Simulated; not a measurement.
# AuCrS2, a composed functional: a self-consistent calculation at fixed positions

Program: an electronic-structure code (development build), plane waves with its own PAW datasets. The cell is strained, with displaced atoms. It was generated, and needn't be a real material.

## Input

Lengths are in Å, energies in eV and positions fractional. Keys for the starting density, mixing and convergence are left out.

```yaml
crystal:
  lattice:
    - [1.730391, 3.049837, -0.028462]
    - [-1.742158, 3.056631, 0.013477]
    - [-1.824398, 1.003363, 7.15037]
  atoms:
    - { symbol: Au, position: [0.902759, 0.300504, 0.489091], spin: 0.0 }
    - { symbol: Cr, position: [0.402025, 0.393403, 0.01258], spin: 3.0 }
    - { symbol: S, position: [0.932643, 0.057358, 0.838641], spin: 0.0 }
    - { symbol: S, position: [0.582726, 0.621526, 0.180107], spin: 0.0 }
kpoints:
  mp_grid: { grid: [4, 4, 2], shift: [0, 0, 0] }
magnetization:
  spin_polarized: true
scf:
  occupations: { method: fermi_dirac }
hamiltonian:
  pseudopotentials: { kind: paw }
  xc: { exchange: pbesol, correlation: pbesol, exx: { coeff: 0.192 } }
basis:
  ecutwfc: 420
```

## Result

The hybrid ran on the mesh above. Its free energy and density were then corrected to a 6×6×3 mesh, by adding the change that a PBEsol run showed between the two meshes.

- Free energy: -18170.3063 eV per cell, -4542.5766 eV per atom (its zero depends on the PAW datasets)
- Valence electrons: 45
- k-points at the start of the run: 20
- Spin: collinear
- Total spin moment of the cell: about 3.1 μB

Electrons near each atom are the smooth valence density's integral over a sphere (radii in Å: Au 1.40, Cr 1.40, S 1.32). The spheres may overlap, only waves up to 11 Å⁻¹ are summed, and the values aren't ionic charges. The spin moments are the program's own, from other spheres that don't overlap.

| Atom | Electrons | Spin moment, μB |
|---|---|---|
| Au 1 | 17.79 | 0.01 |
| Cr 2 | 14.21 | 2.23 |
| S 3 | 5.58 | -0.04 |
| S 4 | 5.93 | -0.03 |

Long-wave Fourier components of the smooth valence density, as its integral over the cell times exp(-iG·r), in electrons:

| h k l | d, Å | Re | Im |
|---|---|---|---|
| 0 0 1 | 7.130 | 0.47 | -2.47 |
| 0 0 2 | 3.565 | 19.9 | 0.67 |
| 1 1 0 | 3.025 | 9.53 | -4.60 |
| 0 1 1 | 3.001 | -2.04 | 10.2 |
| 1 0 0 | 2.974 | 1.98 | 3.65 |
| 1 1 1 | 2.932 | -1.38 | 19.7 |
| 1 0 -1 | 2.918 | -16.8 | -14.6 |
| 0 1 0 | 2.895 | -10.2 | -15.5 |
| 1 1 -1 | 2.657 | 2.79 | 16.6 |
| 0 1 2 | 2.653 | -7.52 | -12.1 |
| 1 0 1 | 2.599 | -14.8 | -6.82 |
| 1 0 -2 | 2.491 | 2.98 | -4.82 |
| 1 1 2 | 2.479 | 5.16 | 0.69 |
| 0 1 -1 | 2.448 | -3.52 | 1.12 |

This state isn't known to be the ground state.
